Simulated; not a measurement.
# Cr3F8K, RPBE: a self-consistent calculation at fixed positions

Program: an electronic-structure code (development build), plane waves with its own PAW datasets. The cell is a known structure type with other elements put in, at an estimated volume. It was generated, and needn't be a real material.

## Input

Lengths are in Å, energies in eV and positions fractional. Keys for the starting density, mixing and convergence are left out.

```yaml
crystal:
  lattice:
    - [4.50630823, 2.87625462, 0.0]
    - [4.50630823, -2.87625462, 0.0]
    - [0.70117539, 0.0, -8.01448792]
  atoms:
    - { symbol: Cr, position: [0.62, 0.62, 0.71] }
    - { symbol: Cr, position: [0.38, 0.38, 0.29] }
    - { symbol: F, position: [0.22, 0.22, 0.46] }
    - { symbol: F, position: [0.78, 0.78, 0.54] }
    - { symbol: Cr, position: [0.0, 0.0, 0.5] }
    - { symbol: K, position: [0.0, 0.0, 0.0] }
    - { symbol: F, position: [0.27, 0.77, 0.68] }
    - { symbol: F, position: [0.23, 0.73, 0.32] }
    - { symbol: F, position: [0.73, 0.23, 0.32] }
    - { symbol: F, position: [0.77, 0.27, 0.68] }
    - { symbol: F, position: [0.69, 0.69, 0.9] }
    - { symbol: F, position: [0.31, 0.31, 0.1] }
kpoints:
  mp_grid: { grid: [4, 4, 3], shift: [0.0, 0.0, 0.5] }
magnetization:
  spin_polarized: false
scf:
  occupations: { method: fermi_dirac }
  lower_state_search: "off"
hamiltonian:
  pseudopotentials: { kind: paw }
  xc: rpbe
basis:
  ecutwfc: 420
```

## Result

- Free energy: -18171.5519 eV per cell, -1514.2960 eV per atom (its zero depends on the PAW datasets)
- Energy extrapolated to zero smearing: -18171.3096 eV per cell
- Valence electrons: 107
- k-points at the start of the run: 17
- Spin: not polarised

Electrons near each atom are the smooth valence density's integral over a sphere (radii in Å: Cr 1.40, F 0.96, K 1.40). The spheres may overlap, only waves up to 11 Å⁻¹ are summed, and the values aren't ionic charges.

| Atom | Electrons |
|---|---|
| Cr 1 | 15.41 |
| Cr 2 | 15.41 |
| F 3 | 6.75 |
| F 4 | 6.75 |
| Cr 5 | 13.61 |
| K 6 | 7.78 |
| F 7 | 6.81 |
| F 8 | 6.81 |
| F 9 | 6.81 |
| F 10 | 6.81 |
| F 11 | 6.78 |
| F 12 | 6.78 |

Long-wave Fourier components of the smooth valence density, as its integral over the cell times exp(-iG·r), in electrons:

| h k l | d, Å | Re | Im |
|---|---|---|---|
| 0 0 1 | 8.014 | -25.3 | 0.00 |
| 0 1 0 | 4.844 | -0.73 | 0.00 |
| 1 0 0 | 4.844 | -0.73 | 0.00 |
| 1 1 0 | 4.489 | 22.7 | 0.00 |
| 0 1 1 | 4.234 | -31.4 | 0.00 |
| 1 0 1 | 4.234 | -31.4 | 0.00 |
| 1 1 1 | 4.071 | 19.1 | 0.00 |
| 0 1 -1 | 4.062 | 17.5 | 0.00 |
| 1 0 -1 | 4.062 | 17.5 | 0.00 |
| 0 0 2 | 4.007 | -2.90 | 0.00 |
| 1 1 -1 | 3.779 | -40.6 | 0.00 |
| 0 1 2 | 3.161 | 29.6 | 0.00 |
| 1 0 2 | 3.161 | 29.6 | 0.00 |
| 1 1 2 | 3.128 | -16.1 | 0.00 |

This state isn't known to be the ground state.
